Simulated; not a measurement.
# Li8Cl8, PBE: a self-consistent calculation at fixed positions

Program: an electronic-structure code (development build), plane waves with its own PAW datasets. The cell is disordered. It was generated, and needn't be a real material.

## Input

Lengths are in Å, energies in eV and positions fractional. Keys for the starting density, mixing and convergence are left out.

```yaml
crystal:
  lattice:
    - [7.731661, -0.798366, -0.242382]
    - [1.442068, 6.775224, 0.654944]
    - [1.388614, 1.365258, 6.886888]
  atoms:
    - { symbol: Li, position: [0.200994, 0.911084, 0.054693] }
    - { symbol: Li, position: [0.943061, 0.280637, 0.536443] }
    - { symbol: Li, position: [0.874181, 0.678048, 0.21355] }
    - { symbol: Li, position: [0.595994, 0.512112, 0.553389] }
    - { symbol: Li, position: [0.251365, 0.335613, 0.711382] }
    - { symbol: Li, position: [0.720876, 0.548187, 0.915215] }
    - { symbol: Li, position: [0.663872, 0.230064, 0.303416] }
    - { symbol: Li, position: [0.02961, 0.305398, 0.102347] }
    - { symbol: Cl, position: [0.396462, 0.260065, 0.068929] }
    - { symbol: Cl, position: [0.969584, 0.931043, 0.413973] }
    - { symbol: Cl, position: [0.283727, 0.995238, 0.564349] }
    - { symbol: Cl, position: [0.714218, 0.10521, 0.886134] }
    - { symbol: Cl, position: [0.364319, 0.645898, 0.840887] }
    - { symbol: Cl, position: [0.499788, 0.889248, 0.280369] }
    - { symbol: Cl, position: [0.613928, 0.88877, 0.624307] }
    - { symbol: Cl, position: [0.388574, 0.544651, 0.247419] }
kpoints:
  mp_grid: { grid: [3, 3, 3], shift: [0.5, 0.0, 0.5] }
magnetization:
  spin_polarized: false
scf:
  occupations: { method: fermi_dirac }
  lower_state_search: "off"
hamiltonian:
  pseudopotentials: { kind: paw }
  xc: pbe
basis:
  ecutwfc: 420
```

## Result

- Free energy: -10281.5911 eV per cell, -642.5994 eV per atom (its zero depends on the PAW datasets)
- Energy extrapolated to zero smearing: -10281.4634 eV per cell
- Valence electrons: 80
- k-points at the start of the run: 14
- Spin: not polarised

Electrons near each atom are the smooth valence density's integral over a sphere (radii in Å: Li 1.40, Cl 1.28). The spheres may overlap, only waves up to 11 Å⁻¹ are summed, and the values aren't ionic charges.

| Atom | Electrons |
|---|---|
| Li 1 | 2.24 |
| Li 2 | 2.34 |
| Li 3 | 2.35 |
| Li 4 | 2.34 |
| Li 5 | 2.28 |
| Li 6 | 2.31 |
| Li 7 | 2.37 |
| Li 8 | 2.37 |
| Cl 9 | 6.14 |
| Cl 10 | 6.14 |
| Cl 11 | 6.13 |
| Cl 12 | 6.11 |
| Cl 13 | 6.15 |
| Cl 14 | 6.15 |
| Cl 15 | 6.17 |
| Cl 16 | 6.17 |

Long-wave Fourier components of the smooth valence density, as its integral over the cell times exp(-iG·r), in electrons:

| h k l | d, Å | Re | Im |
|---|---|---|---|
| 1 0 0 | 7.682 | -18.2 | -3.78 |
| 0 0 1 | 6.742 | -2.13 | -4.23 |
| 0 1 0 | 6.588 | 9.97 | 2.46 |
| 0 1 1 | 5.658 | -10.2 | -5.63 |
| 1 0 1 | 5.390 | -6.38 | -2.88 |
| 1 1 0 | 5.160 | 3.83 | -0.16 |
| 1 1 1 | 4.925 | 4.17 | 7.89 |
| 1 -1 0 | 4.855 | 1.69 | 8.55 |
| 1 0 -1 | 4.796 | -2.11 | -0.76 |
| 1 -1 -1 | 4.258 | 2.27 | 3.29 |
| 0 1 -1 | 4.122 | -9.91 | -7.56 |
| 2 0 0 | 3.841 | -0.17 | 8.02 |
| 1 -1 1 | 3.684 | -6.96 | -2.55 |
| 1 1 -1 | 3.583 | -0.94 | 7.32 |

This state isn't known to be the ground state.
